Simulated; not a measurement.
# F3RbCaAg2I2, r2SCAN: a self-consistent calculation at fixed positions

Program: an electronic-structure code (development build), plane waves with its own PAW datasets. The cell is a stack of two films. It was generated, and needn't be a real material.

## Input

Lengths are in Å, energies in eV and positions fractional. Keys for the starting density, mixing and convergence are left out.

```yaml
crystal:
  lattice:
    - [4.384299, 0.004439, -0.012937]
    - [-0.004439, -4.39209, 0.005945]
    - [-0.041448, -0.019045, 14.090993]
  atoms:
    - { symbol: F, position: [0.672341, 0.117494, 0.077947] }
    - { symbol: F, position: [0.16107, 0.122015, 0.240637] }
    - { symbol: F, position: [0.146868, 0.59812, 0.07883] }
    - { symbol: Rb, position: [0.657121, 0.59033, 0.245613] }
    - { symbol: Ca, position: [0.184872, 0.122972, 0.084495] }
    - { symbol: Ag, position: [0.039628, 0.686647, 0.58631] }
    - { symbol: Ag, position: [0.019949, 0.689088, 0.884685] }
    - { symbol: I, position: [0.542806, 0.196743, 0.441013] }
    - { symbol: I, position: [0.528761, 0.185657, 0.742355] }
kpoints:
  mp_grid: { grid: [4, 4, 2], shift: [0.0, 0.0, 0.5] }
magnetization:
  spin_polarized: false
scf:
  occupations: { method: gaussian, width: 0.2441 }
  lower_state_search: "off"
hamiltonian:
  pseudopotentials: { kind: paw }
  xc: r2scan
basis:
  ecutwfc: 500
```

## Result

- Free energy: -37799.5907 eV per cell, -4199.9545 eV per atom (its zero depends on the PAW datasets)
- Energy extrapolated to zero smearing: -37799.5732 eV per cell
- Valence electrons: 112
- k-points at the start of the run: 16
- Spin: not polarised

Electrons near each atom are the smooth valence density's integral over a sphere (radii in Å: F 0.96, Rb 1.40, Ca 1.40, Ag 1.40, I 1.40). The spheres may overlap, only waves up to 11 Å⁻¹ are summed, and the values aren't ionic charges.

| Atom | Electrons |
|---|---|
| F 1 | 6.74 |
| F 2 | 6.70 |
| F 3 | 6.73 |
| Rb 4 | 7.46 |
| Ca 5 | 8.71 |
| Ag 6 | 17.64 |
| Ag 7 | 17.66 |
| I 8 | 15.03 |
| I 9 | 14.99 |

Long-wave Fourier components of the smooth valence density, as its integral over the cell times exp(-iG·r), in electrons:

| h k l | d, Å | Re | Im |
|---|---|---|---|
| 0 0 1 | 14.091 | 2.89 | 5.35 |
| 0 0 2 | 7.045 | 3.68 | -9.37 |
| 0 0 3 | 4.697 | -12.9 | -4.55 |
| 0 1 0 | 4.392 | 2.02 | -2.84 |
| 1 0 0 | 4.384 | 8.52 | -6.32 |
| 0 1 1 | 4.196 | -12.5 | 0.15 |
| 1 0 -1 | 4.193 | 15.5 | -14.1 |
| 0 1 -1 | 4.190 | 13.9 | 10.7 |
| 1 0 1 | 4.179 | 12.5 | 0.71 |
| 1 0 -2 | 3.732 | 21.2 | 4.62 |
| 0 1 2 | 3.732 | -2.72 | 7.03 |
| 0 1 -2 | 3.723 | -3.16 | 11.4 |
| 1 0 2 | 3.713 | 4.19 | -11.4 |
| 0 0 4 | 3.523 | -6.27 | -9.25 |

This state isn't known to be the ground state.
